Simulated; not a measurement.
# YOs2Si2, a composed functional: a self-consistent calculation at fixed positions

Program: an electronic-structure code (development build), plane waves with its own PAW datasets. The cell matches entry 1538234 of the Crystallography Open Database, at 1.021 times its volume per atom.

## Input

Lengths are in Å, energies in eV and positions fractional. Keys for the starting density, mixing and convergence are left out.

```yaml
crystal:
  lattice:
    - [0.0, 4.163914, 0.0]
    - [4.163914, 0.0, 0.0]
    - [2.081957, 2.081957, -4.878809]
  atoms:
    - { symbol: "Y", position: [0.0, 0.0, 0.0] }
    - { symbol: Os, position: [0.75, 0.25, 0.5] }
    - { symbol: Os, position: [0.25, 0.75, 0.5] }
    - { symbol: Si, position: [0.375, 0.375, 0.25] }
    - { symbol: Si, position: [0.625, 0.625, 0.75] }
kpoints:
  mp_grid: { grid: [3, 3, 3], shift: [0, 0, 0] }
magnetization:
  spin_polarized: false
scf:
  occupations: { method: fermi_dirac, width: 0.0405 }
hamiltonian:
  pseudopotentials: { kind: paw }
  xc:
    exchange: pbe
    correlation: pbe
    exx: [{ coeff: 0.39, omega: 0.763 }, { coeff: 0.049 }]
basis:
  ecutwfc: 420
```

## Result

The hybrid ran on the mesh above. Its free energy and density were then corrected to a 5×5×4 mesh, by adding the change that a PBE run showed between the two meshes.

- Free energy: -27901.6586 eV per cell, -5580.3317 eV per atom (its zero depends on the PAW datasets)
- Valence electrons: 51
- k-points at the start of the run: 6
- Spin: not polarised

Electrons near each atom are the smooth valence density's integral over a sphere (radii in Å: Y 1.40, Os 1.40, Si 1.40). The spheres may overlap, only waves up to 11 Å⁻¹ are summed, and the values aren't ionic charges.

| Atom | Electrons |
|---|---|
| Y 1 | 8.81 |
| Os 2 | 15.12 |
| Os 3 | 15.12 |
| Si 4 | 4.05 |
| Si 5 | 4.05 |

Long-wave Fourier components of the smooth valence density, as its integral over the cell times exp(-iG·r), in electrons:

| h k l | d, Å | Re | Im |
|---|---|---|---|
| 0 0 1 | 4.879 | -17.8 | 0.00 |
| 0 1 0 | 3.830 | 4.06 | 0.00 |
| 0 1 1 | 3.830 | 4.06 | 0.00 |
| 1 0 0 | 3.830 | 4.06 | 0.00 |
| 1 0 1 | 3.830 | 4.06 | 0.00 |
| 1 1 1 | 2.944 | -10.7 | 0.00 |
| 1 -1 0 | 2.944 | -10.7 | 0.00 |
| 0 1 2 | 2.563 | 5.13 | 0.00 |
| 0 1 -1 | 2.563 | 5.13 | 0.00 |
| 1 0 2 | 2.563 | 5.13 | 0.00 |
| 1 0 -1 | 2.563 | 5.13 | 0.00 |
| 1 1 0 | 2.521 | 18.9 | 0.00 |
| 1 1 2 | 2.521 | 18.8 | 0.00 |
| 1 -1 1 | 2.521 | 18.9 | 0.00 |

This state isn't known to be the ground state.
